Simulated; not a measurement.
# Si4Hf4Pt4, PBE: a self-consistent calculation at fixed positions

Program: an electronic-structure code (development build), plane waves with its own PAW datasets. The cell is disordered. It was generated, and needn't be a real material.

## Input

Lengths are in Å, energies in eV and positions fractional. Keys for the starting density, mixing and convergence are left out.

```yaml
crystal:
  lattice:
    - [6.101085, -0.403169, -0.552343]
    - [-0.859652, 5.601516, 0.474004]
    - [0.543555, -0.307879, 5.791068]
  atoms:
    - { symbol: Si, position: [0.278021, 0.387573, 0.468431] }
    - { symbol: Si, position: [0.869193, 0.633901, 0.772989] }
    - { symbol: Si, position: [0.881373, 0.020223, 0.805539] }
    - { symbol: Si, position: [0.184165, 0.309635, 0.831457] }
    - { symbol: Hf, position: [0.947479, 0.18726, 0.211719] }
    - { symbol: Hf, position: [0.479817, 0.724349, 0.834619] }
    - { symbol: Hf, position: [0.173753, 0.915806, 0.531194] }
    - { symbol: Hf, position: [0.571817, 0.244265, 0.715231] }
    - { symbol: Pt, position: [0.696479, 0.502315, 0.321996] }
    - { symbol: Pt, position: [0.112967, 0.810463, 0.06192] }
    - { symbol: Pt, position: [0.38763, 0.20613, 0.142021] }
    - { symbol: Pt, position: [0.532108, 0.857673, 0.281751] }
kpoints:
  mp_grid: { grid: [3, 3, 3], shift: [0.0, 0.5, 0.5] }
magnetization:
  spin_polarized: false
scf:
  occupations: { method: fermi_dirac }
  lower_state_search: "off"
hamiltonian:
  pseudopotentials: { kind: paw }
  xc: pbe
basis:
  ecutwfc: 420
```

## Result

- Free energy: -115520.9637 eV per cell, -9626.7470 eV per atom (its zero depends on the PAW datasets)
- Energy extrapolated to zero smearing: -115520.8336 eV per cell
- Valence electrons: 192
- k-points at the start of the run: 14
- Spin: not polarised

Electrons near each atom are the smooth valence density's integral over a sphere (radii in Å: Si 1.40, Hf 1.40, Pt 1.40). The spheres may overlap, only waves up to 11 Å⁻¹ are summed, and the values aren't ionic charges.

| Atom | Electrons |
|---|---|
| Si 1 | 4.01 |
| Si 2 | 3.96 |
| Si 3 | 4.22 |
| Si 4 | 4.19 |
| Hf 5 | 24.23 |
| Hf 6 | 24.24 |
| Hf 7 | 24.37 |
| Hf 8 | 24.41 |
| Pt 9 | 17.20 |
| Pt 10 | 17.30 |
| Pt 11 | 17.61 |
| Pt 12 | 17.27 |

Long-wave Fourier components of the smooth valence density, as the integral over the cell of the density times exp(-iG·r), in electrons:

| h k l | d, Å | Re | Im |
|---|---|---|---|
| 1 0 0 | 5.985 | -27.0 | -9.71 |
| 0 0 1 | 5.824 | 3.83 | -15.4 |
| 0 1 0 | 5.543 | 27.5 | -0.74 |
| 1 -1 0 | 4.611 | -4.01 | -22.3 |
| 1 0 1 | 4.196 | 4.10 | -29.9 |
| 1 0 -1 | 4.152 | -7.83 | 26.2 |
| 0 1 1 | 4.053 | -17.0 | -5.07 |
| 0 1 -1 | 3.978 | 7.87 | 8.73 |
| 1 1 0 | 3.679 | 34.9 | -30.8 |
| 1 -1 -1 | 3.628 | -7.15 | 30.2 |
| 1 -1 1 | 3.602 | 11.3 | 13.3 |
| 1 1 1 | 3.138 | -29.9 | 18.5 |
| 1 1 -1 | 3.084 | 15.2 | -2.50 |
| 2 0 0 | 2.993 | 34.3 | -22.2 |

This state isn't known to be the ground state.
